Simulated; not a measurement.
# Ni4Dy4Sn4, a composed functional: a self-consistent calculation at fixed positions

Program: an electronic-structure code (development build), plane waves with its own PAW datasets. The cell is strained, with displaced atoms. It was generated, and needn't be a real material.

## Input

Lengths are in Å, energies in eV and positions fractional. Keys for the starting density, mixing and convergence are left out.

```yaml
crystal:
  lattice:
    - [7.139126, 0.202766, 0.030235]
    - [0.126882, 4.457812, 0.043798]
    - [0.032523, 0.07529, 7.682056]
  atoms:
    - { symbol: Ni, position: [0.211423, 0.256888, 0.086939] }
    - { symbol: Ni, position: [0.280083, 0.743929, 0.597865] }
    - { symbol: Ni, position: [0.711297, 0.326894, 0.419801] }
    - { symbol: Ni, position: [0.801691, 0.788609, 0.899785] }
    - { symbol: Dy, position: [0.995305, 0.244291, 0.68352] }
    - { symbol: Dy, position: [0.493791, 0.764845, 0.18574] }
    - { symbol: Dy, position: [0.492522, 0.21259, 0.777515] }
    - { symbol: Dy, position: [0.012154, 0.737722, 0.313199] }
    - { symbol: Sn, position: [0.313536, 0.248177, 0.417806] }
    - { symbol: Sn, position: [0.197001, 0.711545, 0.888067] }
    - { symbol: Sn, position: [0.778735, 0.232263, 0.092441] }
    - { symbol: Sn, position: [0.701405, 0.759527, 0.576387] }
kpoints:
  mp_grid: { grid: [3, 4, 3], shift: [0.5, 0.0, 0.5] }
magnetization:
  spin_polarized: false
scf:
  occupations: { method: fermi_dirac }
  lower_state_search: standard
hamiltonian:
  pseudopotentials: { kind: paw }
  xc: { exchange: r2scan, correlation: pbesol }
basis:
  ecutwfc: 500
```

## Result

- Free energy: -90095.0090 eV per cell, -7507.9174 eV per atom (its zero depends on the PAW datasets)
- Energy extrapolated to zero smearing: -90094.3941 eV per cell
- Valence electrons: 208
- k-points at the start of the run: 19
- Spin: not polarised

Electrons near each atom are the smooth valence density's integral over a sphere (radii in Å: Ni 1.38, Dy 1.40, Sn 1.40). The spheres may overlap, only waves up to 11 Å⁻¹ are summed, and the values aren't ionic charges.

| Atom | Electrons |
|---|---|
| Ni 1 | 17.56 |
| Ni 2 | 17.87 |
| Ni 3 | 17.84 |
| Ni 4 | 17.63 |
| Dy 5 | 17.89 |
| Dy 6 | 17.84 |
| Dy 7 | 17.89 |
| Dy 8 | 17.83 |
| Sn 9 | 12.54 |
| Sn 10 | 12.58 |
| Sn 11 | 12.46 |
| Sn 12 | 12.60 |

Long-wave Fourier components of the smooth valence density, as its integral over the cell times exp(-iG·r), in electrons:

| h k l | d, Å | Re | Im |
|---|---|---|---|
| 0 0 1 | 7.681 | -6.68 | 4.71 |
| 1 0 0 | 7.130 | -0.09 | -2.10 |
| 1 0 1 | 5.246 | 3.45 | 0.63 |
| 1 0 -1 | 5.206 | 1.36 | -3.14 |
| 0 1 0 | 4.452 | -0.96 | 1.38 |
| 0 1 1 | 3.884 | 10.6 | 8.24 |
| 1 1 0 | 3.876 | -2.49 | 4.81 |
| 0 0 2 | 3.840 | -3.10 | -5.51 |
| 0 1 -1 | 3.820 | 7.27 | -6.43 |
| 1 -1 0 | 3.684 | -4.18 | -1.81 |
| 2 0 0 | 3.565 | -26.1 | 0.56 |
| 1 1 1 | 3.490 | -26.5 | 7.55 |
| 1 1 -1 | 3.432 | -11.0 | 8.61 |
| 1 0 2 | 3.392 | -17.5 | 11.2 |

This state isn't known to be the ground state.
